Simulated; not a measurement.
# Tl4Re2F10, RPBE: a self-consistent calculation at fixed positions

Program: an electronic-structure code (development build), plane waves with its own PAW datasets. The cell is a known structure type with other elements put in, at an estimated volume. It was generated, and needn't be a real material.

## Input

Lengths are in Å, energies in eV and positions fractional. Keys for the starting density, mixing and convergence are left out.

```yaml
crystal:
  lattice:
    - [4.994691, 4.091079, 0.0]
    - [4.994691, -4.091079, 0.0]
    - [0.0, 0.0, -7.407633]
  atoms:
    - { symbol: Tl, position: [0.49, 0.09, 0.0] }
    - { symbol: Tl, position: [0.51, 0.91, 0.5] }
    - { symbol: Tl, position: [0.09, 0.49, 0.0] }
    - { symbol: Tl, position: [0.91, 0.51, 0.5] }
    - { symbol: Re, position: [0.0, 0.0, 0.75] }
    - { symbol: Re, position: [0.0, 0.0, 0.25] }
    - { symbol: F, position: [0.23, 0.77, 0.75] }
    - { symbol: F, position: [0.77, 0.23, 0.25] }
    - { symbol: F, position: [0.77, 0.23, 0.75] }
    - { symbol: F, position: [0.23, 0.77, 0.25] }
    - { symbol: F, position: [0.033, 0.033, 0.0] }
    - { symbol: F, position: [0.967, 0.967, 0.5] }
    - { symbol: F, position: [0.19, 0.19, 0.71] }
    - { symbol: F, position: [0.81, 0.81, 0.21] }
    - { symbol: F, position: [0.19, 0.19, 0.29] }
    - { symbol: F, position: [0.81, 0.81, 0.79] }
kpoints:
  mp_grid: { grid: [3, 3, 3], shift: [0.5, 0.5, 0.0] }
magnetization:
  spin_polarized: false
scf:
  occupations: { method: fermi_dirac }
  lower_state_search: "off"
hamiltonian:
  pseudopotentials: { kind: paw }
  xc: rpbe
basis:
  ecutwfc: 420
```

## Result

- Free energy: -75697.7807 eV per cell, -4731.1113 eV per atom (its zero depends on the PAW datasets)
- Energy extrapolated to zero smearing: -75697.5188 eV per cell
- Valence electrons: 152
- k-points at the start of the run: 8
- Spin: not polarised

Electrons near each atom are the smooth valence density's integral over a sphere (radii in Å: Tl 1.40, Re 1.40, F 0.96). The spheres may overlap, only waves up to 11 Å⁻¹ are summed, and the values aren't ionic charges.

| Atom | Electrons |
|---|---|
| Tl 1 | 11.15 |
| Tl 2 | 11.15 |
| Tl 3 | 11.15 |
| Tl 4 | 11.15 |
| Re 5 | 14.96 |
| Re 6 | 14.96 |
| F 7 | 6.78 |
| F 8 | 6.78 |
| F 9 | 6.78 |
| F 10 | 6.78 |
| F 11 | 6.91 |
| F 12 | 6.91 |
| F 13 | 6.76 |
| F 14 | 6.76 |
| F 15 | 6.76 |
| F 16 | 6.76 |

Long-wave Fourier components of the smooth valence density, as its integral over the cell times exp(-iG·r), in electrons:

| h k l | d, Å | Re | Im |
|---|---|---|---|
| 0 1 0 | 6.330 | 48.1 | 0.00 |
| 1 0 0 | 6.330 | 48.1 | 0.00 |
| 1 1 0 | 4.995 | 6.90 | 0.00 |
| 0 1 1 | 4.812 | 0.00 | -8.40 |
| 0 1 -1 | 4.812 | 0.00 | -8.40 |
| 1 0 1 | 4.812 | 0.00 | -8.40 |
| 1 0 -1 | 4.812 | 0.00 | -8.40 |
| 1 1 1 | 4.141 | 0.00 | 16.6 |
| 1 1 -1 | 4.141 | 0.00 | 16.6 |
| 1 -1 0 | 4.091 | 5.10 | 0.00 |
| 0 0 2 | 3.704 | -19.5 | 0.00 |
| 0 1 2 | 3.197 | -18.8 | 0.00 |
| 0 1 -2 | 3.197 | -18.8 | 0.00 |
| 1 0 2 | 3.197 | -18.8 | 0.00 |

This state isn't known to be the ground state.
